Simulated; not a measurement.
# V2O4, LDA: a self-consistent calculation at fixed positions

Program: an electronic-structure code (development build), plane waves with its own PAW datasets. The cell is a known structure type with other elements put in, at an estimated volume. It was generated, and needn't be a real material.

## Input

Lengths are in Å, energies in eV and positions fractional. Keys for the starting density, mixing and convergence are left out.

```yaml
crystal:
  lattice:
    - [4.5811439, 0.0, 0.0]
    - [0.0, 4.5811439, 0.0]
    - [0.0, 0.0, 3.01142262]
  atoms:
    - { symbol: V, position: [0.0, 0.0, 0.0], spin: 2.0 }
    - { symbol: V, position: [0.5, 0.5, 0.5], spin: 2.0 }
    - { symbol: O, position: [0.304, 0.304, 0.0] }
    - { symbol: O, position: [0.696, 0.696, 0.0] }
    - { symbol: O, position: [0.804, 0.196, 0.5] }
    - { symbol: O, position: [0.196, 0.804, 0.5] }
kpoints:
  mp_grid: { grid: [4, 4, 6], shift: [0.5, 0.5, 0.5] }
magnetization:
  spin_polarized: true
scf:
  occupations: { method: gaussian, width: 0.0232 }
hamiltonian:
  pseudopotentials: { kind: paw }
  xc: lda
basis:
  ecutwfc: 420
```

## Result

- Free energy: -7945.7539 eV per cell, -1324.2923 eV per atom (its zero depends on the PAW datasets)
- Energy extrapolated to zero smearing: -7945.7528 eV per cell
- Valence electrons: 50
- k-points at the start of the run: 9
- Spin: collinear
- Total spin moment of the cell: about 2.0 μB

Electrons near each atom are the smooth valence density's integral over a sphere (radii in Å: V 1.40, O 0.95). The spheres may overlap, only waves up to 11 Å⁻¹ are summed, and the values aren't ionic charges. The spin moments are the program's own, from other spheres that don't overlap.

| Atom | Electrons | Spin moment, μB |
|---|---|---|
| V 1 | 12.97 | 0.85 |
| V 2 | 12.97 | 0.85 |
| O 3 | 5.66 | -0.05 |
| O 4 | 5.66 | -0.05 |
| O 5 | 5.66 | -0.05 |
| O 6 | 5.66 | -0.05 |

Long-wave Fourier components of the smooth valence density, as its integral over the cell times exp(-iG·r), in electrons:

| h k l | d, Å | Re | Im |
|---|---|---|---|
| 1 1 0 | 3.239 | 19.1 | 0.00 |
| 1 -1 0 | 3.239 | 19.1 | 0.00 |
| 0 1 1 | 2.516 | 9.07 | 0.00 |
| 0 1 -1 | 2.516 | 9.07 | 0.00 |
| 1 0 1 | 2.516 | 9.07 | 0.00 |
| 1 0 -1 | 2.516 | 9.07 | 0.00 |
| 0 2 0 | 2.291 | 2.13 | 0.00 |
| 2 0 0 | 2.291 | 2.13 | 0.00 |
| 1 1 1 | 2.206 | -12.1 | 0.00 |
| 1 1 -1 | 2.206 | -12.1 | 0.00 |
| 1 -1 1 | 2.206 | 12.1 | 0.00 |
| 1 -1 -1 | 2.206 | 12.1 | 0.00 |
| 1 2 0 | 2.049 | 7.33 | 0.00 |
| 1 -2 0 | 2.049 | -7.33 | 0.00 |

This state isn't known to be the ground state.
